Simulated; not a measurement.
# SeLu, r2SCAN with spin-orbit coupling: a self-consistent calculation at fixed positions

Program: an electronic-structure code (development build), plane waves with its own PAW datasets. The cell is strained, with displaced atoms. It was generated, and needn't be a real material.

## Input

Lengths are in Å, energies in eV and positions fractional. Keys for the starting density, mixing and convergence are left out.

```yaml
crystal:
  lattice:
    - [0.086481, 2.688659, 2.677776]
    - [2.879858, -0.004787, 2.769043]
    - [2.840324, 2.740392, 0.034748]
  atoms:
    - { symbol: Se, position: [0.55945, 0.547499, 0.468701] }
    - { symbol: Lu, position: [0.998917, 0.976438, 0.008288] }
kpoints:
  mp_grid: { grid: [6, 6, 6], shift: [0.5, 0.5, 0.0] }
magnetization:
  noncollinear: true
  spin_orbit: true
scf:
  occupations: { method: fermi_dirac, width: 0.0188 }
hamiltonian:
  pseudopotentials: { kind: paw_fr }
  xc: r2scan
basis:
  ecutwfc: 500
```

## Result

- Free energy: -20196.3580 eV per cell, -10098.1790 eV per atom (its zero depends on the PAW datasets)
- Energy extrapolated to zero smearing: -20196.3574 eV per cell
- Valence electrons: 41
- k-points at the start of the run: 108
- Spin: spinor wavefunctions, with every site's spin moment under 0.01 μB

Electrons near each atom are the smooth valence density's integral over a sphere (radii in Å: Se 1.40, Lu 1.40). The spheres may overlap, only waves up to 11 Å⁻¹ are summed, and the values aren't ionic charges.

| Atom | Electrons |
|---|---|
| Se 1 | 15.50 |
| Lu 2 | 23.15 |

Long-wave Fourier components of the smooth valence density, as its integral over the cell times exp(-iG·r), in electrons:

| h k l | d, Å | Re | Im |
|---|---|---|---|
| 0 1 0 | 3.222 | 6.78 | 6.05 |
| 1 1 1 | 3.212 | 7.65 | 7.11 |
| 0 0 1 | 3.161 | 6.59 | -3.15 |
| 1 0 0 | 3.082 | 7.10 | 4.22 |
| 0 1 1 | 2.814 | 26.9 | 0.54 |
| 1 0 1 | 2.716 | 26.2 | -2.52 |
| 1 1 0 | 2.704 | 23.8 | -3.81 |
| 1 2 1 | 1.996 | 17.7 | -2.36 |
| 1 1 2 | 1.972 | 19.8 | -1.50 |
| 1 -1 0 | 1.937 | 19.6 | -2.27 |
| 0 1 -1 | 1.937 | 18.5 | -1.19 |
| 1 0 -1 | 1.906 | 18.1 | -3.31 |
| 2 1 1 | 1.896 | 16.6 | -4.25 |
| 1 2 2 | 1.712 | 4.82 | 5.67 |

This state isn't known to be the ground state.
